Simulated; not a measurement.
# K2Sn2Sb2, r2SCAN: a self-consistent calculation at fixed positions

Program: an electronic-structure code (development build), plane waves with its own PAW datasets. The cell is strained, with displaced atoms. It was generated, and needn't be a real material.

## Input

Lengths are in Å, energies in eV and positions fractional. Keys for the starting density, mixing and convergence are left out.

```yaml
crystal:
  lattice:
    - [2.211563, 3.683355, 0.066019]
    - [-2.102052, 3.620129, -0.003342]
    - [0.209535, 0.109316, 13.012265]
  atoms:
    - { symbol: K, position: [0.285439, 0.286735, 0.670087] }
    - { symbol: K, position: [0.674593, 0.68733, 0.187845] }
    - { symbol: Sn, position: [0.971577, 0.996192, 0.006953] }
    - { symbol: Sn, position: [0.007186, 0.080937, 0.505213] }
    - { symbol: Sb, position: [0.309481, 0.363888, 0.413618] }
    - { symbol: Sb, position: [0.570202, 0.676948, 0.894461] }
kpoints:
  mp_grid: { grid: [5, 5, 2], shift: [0.0, 0.5, 0.5] }
magnetization:
  spin_polarized: false
scf:
  occupations: { method: fermi_dirac, width: 0.0928 }
  lower_state_search: "off"
hamiltonian:
  pseudopotentials: { kind: paw }
  xc: r2scan
basis:
  ecutwfc: 500
```

## Result

- Free energy: -28160.9728 eV per cell, -4693.4955 eV per atom (its zero depends on the PAW datasets)
- Energy extrapolated to zero smearing: -28160.9668 eV per cell
- Valence electrons: 76
- k-points at the start of the run: 25
- Spin: not polarised

Electrons near each atom are the smooth valence density's integral over a sphere (radii in Å: K 1.40, Sn 1.40, Sb 1.40). The spheres may overlap, only waves up to 11 Å⁻¹ are summed, and the values aren't ionic charges.

| Atom | Electrons |
|---|---|
| K 1 | 7.90 |
| K 2 | 7.85 |
| Sn 3 | 12.30 |
| Sn 4 | 12.49 |
| Sb 5 | 13.34 |
| Sb 6 | 13.16 |

Long-wave Fourier components of the smooth valence density, as the integral over the cell of the density times exp(-iG·r), in electrons:

| h k l | d, Å | Re | Im |
|---|---|---|---|
| 0 0 1 | 13.006 | -1.84 | 0.89 |
| 0 0 2 | 6.503 | 24.2 | 10.8 |
| 0 0 3 | 4.335 | -3.46 | 0.83 |
| 1 0 0 | 3.760 | 1.86 | -4.43 |
| 0 1 0 | 3.665 | 2.94 | -3.31 |
| 1 1 0 | 3.650 | 3.85 | -6.04 |
| 1 0 1 | 3.648 | -2.48 | 16.1 |
| 1 0 -1 | 3.578 | -6.81 | 20.9 |
| 0 1 -1 | 3.545 | 2.67 | 21.8 |
| 1 1 1 | 3.529 | 11.2 | -10.5 |
| 0 1 1 | 3.510 | 3.56 | 24.5 |
| 1 1 -1 | 3.500 | 1.47 | -13.0 |
| 1 0 2 | 3.307 | 19.2 | -12.9 |
| 0 0 4 | 3.252 | 1.12 | 19.5 |

This state isn't known to be the ground state.
